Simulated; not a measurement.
# Tm3Se3As, PBE: a self-consistent calculation at fixed positions

Program: an electronic-structure code (development build), plane waves with its own PAW datasets. The cell is a known structure type with other elements put in, at an estimated volume. It was generated, and needn't be a real material.

## Input

Lengths are in Å, energies in eV and positions fractional. Keys for the starting density, mixing and convergence are left out.

```yaml
crystal:
  lattice:
    - [4.795132, 2.768467, 2.29765]
    - [-4.795132, 2.768467, 2.29765]
    - [0.0, -5.536944, 2.29765]
  atoms:
    - { symbol: Tm, position: [0.2052, 0.2052, 0.5896] }
    - { symbol: Tm, position: [0.5896, 0.2052, 0.2052] }
    - { symbol: Tm, position: [0.2052, 0.5896, 0.2052] }
    - { symbol: Se, position: [0.6532, 0.6532, 0.0376] }
    - { symbol: Se, position: [0.0376, 0.6532, 0.6532] }
    - { symbol: Se, position: [0.6532, 0.0376, 0.6532] }
    - { symbol: As, position: [0.745, 0.745, 0.745] }
kpoints:
  mp_grid: { grid: [4, 4, 4], shift: [0.0, 0.0, 0.0] }
magnetization:
  spin_polarized: false
scf:
  occupations: { method: fermi_dirac, width: 0.0204 }
  lower_state_search: "off"
hamiltonian:
  pseudopotentials: { kind: paw }
  xc: pbe
basis:
  ecutwfc: 420
```

## Result

- Free energy: -59999.8884 eV per cell, -8571.4126 eV per atom (its zero depends on the PAW datasets)
- Energy extrapolated to zero smearing: -59999.8367 eV per cell
- Valence electrons: 132
- k-points at the start of the run: 13
- Spin: not polarised

Electrons near each atom are the smooth valence density's integral over a sphere (radii in Å: Tm 1.40, Se 1.40, As 1.40). The spheres may overlap, only waves up to 11 Å⁻¹ are summed, and the values aren't ionic charges.

| Atom | Electrons |
|---|---|
| Tm 1 | 20.89 |
| Tm 2 | 20.89 |
| Tm 3 | 20.89 |
| Se 4 | 15.34 |
| Se 5 | 15.34 |
| Se 6 | 15.34 |
| As 7 | 14.91 |

Long-wave Fourier components of the smooth valence density, as its integral over the cell times exp(-iG·r), in electrons:

| h k l | d, Å | Re | Im |
|---|---|---|---|
| 0 0 1 | 5.304 | -8.62 | 4.93 |
| 0 1 0 | 5.304 | -8.62 | 4.93 |
| 1 0 0 | 5.304 | -8.62 | 4.93 |
| 0 1 -1 | 4.795 | -3.62 | 0.00 |
| 1 0 -1 | 4.795 | -3.62 | 0.00 |
| 1 -1 0 | 4.795 | -3.62 | 0.00 |
| 1 -1 1 | 3.557 | -0.06 | 27.4 |
| 1 -1 -1 | 3.557 | -0.06 | -27.4 |
| 1 1 -1 | 3.557 | -0.06 | 27.4 |
| 0 1 1 | 3.183 | -27.2 | 32.4 |
| 1 0 1 | 3.183 | -27.2 | 32.4 |
| 1 1 0 | 3.183 | -27.2 | 32.4 |
| 0 1 -2 | 2.857 | 9.13 | -4.46 |
| 1 0 -2 | 2.857 | 9.13 | -4.46 |

This state isn't known to be the ground state.
